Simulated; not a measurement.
# F3RbCa, r2SCAN: a self-consistent calculation at fixed positions

Program: an electronic-structure code (development build), plane waves with its own PAW datasets. The cell is strained, with displaced atoms. It was generated, and needn't be a real material. It carries a charge of +1 e.

## Input

Lengths are in Å, energies in eV and positions fractional. Keys for the starting density, mixing and convergence are left out.

```yaml
crystal:
  lattice:
    - [4.387109, 0.00757, -0.015569]
    - [0.00757, 4.357858, 0.009604]
    - [-0.015569, 0.009604, 4.397083]
  atoms:
    - { symbol: F, position: [0.02646, 0.466017, 0.497579], spin: 1.0 }
    - { symbol: F, position: [0.52898, 0.993367, 0.51799] }
    - { symbol: F, position: [0.477455, 0.510453, 0.989545] }
    - { symbol: Rb, position: [0.994983, 0.983583, 0.012436] }
    - { symbol: Ca, position: [0.527496, 0.466311, 0.490499] }
kpoints:
  mp_grid: { grid: [4, 4, 4], shift: [0.5, 0.5, 0.5] }
magnetization:
  spin_polarized: true
scf:
  occupations: { method: fermi_dirac, width: 0.0375 }
hamiltonian:
  pseudopotentials: { kind: paw }
  xc: r2scan
basis:
  ecutwfc: 500
total_charge: 1.0
```

## Result

- Free energy: -7540.1025 eV per cell, -1508.0205 eV per atom (its zero depends on the PAW datasets)
- Energy extrapolated to zero smearing: -7540.0863 eV per cell
- Valence electrons: 39
- k-points at the start of the run: 32
- Spin: collinear
- Total spin moment of the cell: about 1.0 μB

Electrons near each atom are the smooth valence density's integral over a sphere (radii in Å: F 0.96, Rb 1.40, Ca 1.40). The spheres may overlap, only waves up to 11 Å⁻¹ are summed, and the values aren't ionic charges. The spin moments are the program's own, from other spheres that don't overlap.

| Atom | Electrons | Spin moment, μB |
|---|---|---|
| F 1 | 6.60 | 0.33 |
| F 2 | 6.62 | 0.29 |
| F 3 | 6.58 | 0.36 |
| Rb 4 | 7.41 | 0.00 |
| Ca 5 | 8.72 | -0.01 |

Long-wave Fourier components of the smooth valence density, as the integral over the cell of the density times exp(-iG·r), in electrons:

| h k l | d, Å | Re | Im |
|---|---|---|---|
| 0 0 1 | 4.397 | -7.50 | 0.14 |
| 1 0 0 | 4.387 | -7.31 | 0.63 |
| 0 1 0 | 4.358 | -7.22 | -1.55 |
| 1 0 -1 | 3.117 | 4.63 | -0.67 |
| 0 1 1 | 3.102 | 4.26 | 3.34 |
| 1 1 0 | 3.097 | 4.59 | 1.75 |
| 1 0 1 | 3.095 | 4.57 | -2.79 |
| 0 1 -1 | 3.088 | 4.43 | 2.63 |
| 1 -1 0 | 3.086 | 4.51 | 1.97 |
| 1 -1 -1 | 2.536 | 13.1 | 0.38 |
| 1 1 -1 | 2.534 | 13.1 | 0.86 |
| 1 1 1 | 2.530 | 12.9 | -0.53 |
| 1 -1 1 | 2.517 | 12.5 | -0.98 |
| 0 0 2 | 2.199 | 19.3 | -0.15 |

This state isn't known to be the ground state.
